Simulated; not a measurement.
# N2Co2Cr2, a composed functional: a self-consistent calculation at fixed positions

Program: an electronic-structure code (development build), plane waves with its own PAW datasets. The cell is a known structure type with other elements put in, at an estimated volume. It was generated, and needn't be a real material.

## Input

Lengths are in Å, energies in eV and positions fractional. Keys for the starting density, mixing and convergence are left out.

```yaml
crystal:
  lattice:
    - [2.86378288, 0.0, 0.0]
    - [0.0, 2.86378288, 0.0]
    - [0.0, 0.0, 6.96945061]
  atoms:
    - { symbol: "N", position: [0.0, 0.5, 0.35] }
    - { symbol: "N", position: [0.5, 0.0, 0.65] }
    - { symbol: Co, position: [0.0, 0.5, 0.669], spin: 3.0 }
    - { symbol: Co, position: [0.5, 0.0, 0.331], spin: 3.0 }
    - { symbol: Cr, position: [0.0, 0.5, 0.088], spin: 3.0 }
    - { symbol: Cr, position: [0.5, 0.0, 0.912], spin: 3.0 }
kpoints:
  mp_grid: { grid: [6, 6, 3], shift: [0, 0, 0] }
magnetization:
  spin_polarized: true
scf:
  occupations: { method: fermi_dirac, width: 0.0246 }
hamiltonian:
  pseudopotentials: { kind: paw }
  xc:
    exchange: hjs_pbesol
    correlation: pbesol
    exx: { coeff: 0.266, omega: 0.235 }
basis:
  ecutwfc: 420
```

## Result

- Free energy: -17674.9170 eV per cell, -2945.8195 eV per atom (its zero depends on the PAW datasets)
- Energy extrapolated to zero smearing: -17674.9159 eV per cell
- Valence electrons: 72
- k-points at the start of the run: 20
- Spin: collinear
- Total spin moment of the cell: about 0.0 μB

Electrons near each atom are the smooth valence density's integral over a sphere (radii in Å: N 1.02, Co 1.39, Cr 1.40). The spheres may overlap, only waves up to 11 Å⁻¹ are summed, and the values aren't ionic charges. The spin moments are the program's own, from other spheres that don't overlap.

| Atom | Electrons | Spin moment, μB |
|---|---|---|
| N 1 | 5.05 | 0.07 |
| N 2 | 5.05 | -0.07 |
| Co 3 | 17.03 | 2.20 |
| Co 4 | 17.03 | -2.20 |
| Cr 5 | 14.37 | -2.06 |
| Cr 6 | 14.37 | 2.06 |

Long-wave Fourier components of the smooth valence density, as its integral over the cell times exp(-iG·r), in electrons:

| h k l | d, Å | Re | Im |
|---|---|---|---|
| 0 0 1 | 6.970 | 0.96 | 0.00 |
| 0 0 2 | 3.485 | -7.04 | 0.00 |
| 0 1 1 | 2.649 | 0.00 | -6.53 |
| 0 1 -1 | 2.649 | 0.00 | 6.53 |
| 1 0 1 | 2.649 | 0.00 | 6.53 |
| 1 0 -1 | 2.649 | 0.00 | -6.53 |
| 0 0 3 | 2.323 | 24.7 | 0.00 |
| 0 1 2 | 2.212 | 0.00 | 26.0 |
| 0 1 -2 | 2.212 | 0.00 | -26.0 |
| 1 0 2 | 2.212 | 0.00 | -26.0 |
| 1 0 -2 | 2.212 | 0.00 | 26.0 |
| 1 1 0 | 2.025 | -37.0 | 0.00 |
| 1 -1 0 | 2.025 | -37.0 | 0.00 |
| 1 1 1 | 1.945 | 0.56 | 0.00 |

This state isn't known to be the ground state.
